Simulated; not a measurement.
# P8Eu4, PBE: a self-consistent calculation at fixed positions

Program: an electronic-structure code (development build), plane waves with its own PAW datasets. The cell is a known structure type with other elements put in, at an estimated volume. It was generated, and needn't be a real material.

## Input

Lengths are in Å, energies in eV and positions fractional. Keys for the starting density, mixing and convergence are left out.

```yaml
crystal:
  lattice:
    - [0.0, 7.31911759, 0.0]
    - [4.64580277, 0.0, 0.0]
    - [-4.64580277, 0.0, 7.97987176]
  atoms:
    - { symbol: P, position: [0.06, 0.33, 0.83] }
    - { symbol: P, position: [0.56, 0.33, 0.33] }
    - { symbol: P, position: [0.44, 0.33, 0.83] }
    - { symbol: P, position: [0.94, 0.33, 0.33] }
    - { symbol: P, position: [0.44, 0.67, 0.67] }
    - { symbol: P, position: [0.94, 0.67, 0.17] }
    - { symbol: P, position: [0.06, 0.67, 0.67] }
    - { symbol: P, position: [0.56, 0.67, 0.17] }
    - { symbol: Eu, position: [0.25, 0.04, 0.04] }
    - { symbol: Eu, position: [0.75, 0.04, 0.54] }
    - { symbol: Eu, position: [0.25, 0.96, 0.46] }
    - { symbol: Eu, position: [0.75, 0.96, 0.96] }
kpoints:
  mp_grid: { grid: [3, 5, 3], shift: [0.5, 0.0, 0.5] }
magnetization:
  spin_polarized: true
scf:
  occupations: { method: fermi_dirac, width: 0.0879 }
hamiltonian:
  pseudopotentials: { kind: paw }
  xc: pbe
basis:
  ecutwfc: 420
```

## Result

- Free energy: -41116.8511 eV per cell, -3426.4043 eV per atom (its zero depends on the PAW datasets)
- Energy extrapolated to zero smearing: -41116.6998 eV per cell
- Valence electrons: 108
- k-points at the start of the run: 23 (the crystal's symmetry wasn't imposed)
- Spin: collinear
- Total spin moment of the cell: about 0.0 μB

Electrons near each atom are the smooth valence density's integral over a sphere (radii in Å: P 1.39, Eu 1.40). The spheres may overlap, only waves up to 11 Å⁻¹ are summed, and the values aren't ionic charges. The spin moments are the program's own, from other spheres that don't overlap.

| Atom | Electrons | Spin moment, μB |
|---|---|---|
| P 1 | 4.26 | 0.01 |
| P 2 | 4.26 | -0.01 |
| P 3 | 4.26 | 0.01 |
| P 4 | 4.26 | -0.01 |
| P 5 | 4.26 | -0.01 |
| P 6 | 4.26 | 0.01 |
| P 7 | 4.26 | -0.01 |
| P 8 | 4.26 | 0.01 |
| Eu 9 | 14.75 | -6.70 |
| Eu 10 | 14.75 | 6.70 |
| Eu 11 | 14.75 | 6.70 |
| Eu 12 | 14.75 | -6.70 |

Long-wave Fourier components of the smooth valence density, as its integral over the cell times exp(-iG·r), in electrons:

| h k l | d, Å | Re | Im |
|---|---|---|---|
| 1 0 1 | 5.394 | -4.32 | 0.00 |
| 1 0 -1 | 5.394 | 4.32 | 0.00 |
| 0 1 0 | 4.015 | 35.4 | 0.00 |
| 0 1 -2 | 4.015 | 35.4 | 0.00 |
| 0 0 2 | 3.990 | 29.7 | 0.00 |
| 2 0 0 | 3.660 | -30.6 | 0.00 |
| 1 1 1 | 2.797 | -21.0 | 0.00 |
| 1 1 -3 | 2.797 | 21.0 | 0.00 |
| 1 -1 3 | 2.797 | -21.0 | 0.00 |
| 1 -1 -1 | 2.797 | 21.0 | 0.00 |
| 2 1 0 | 2.705 | -37.8 | 0.00 |
| 2 1 -2 | 2.705 | -37.8 | 0.00 |
| 2 -1 0 | 2.705 | -37.8 | 0.00 |
| 2 -1 2 | 2.705 | -37.8 | 0.00 |

This state isn't known to be the ground state.
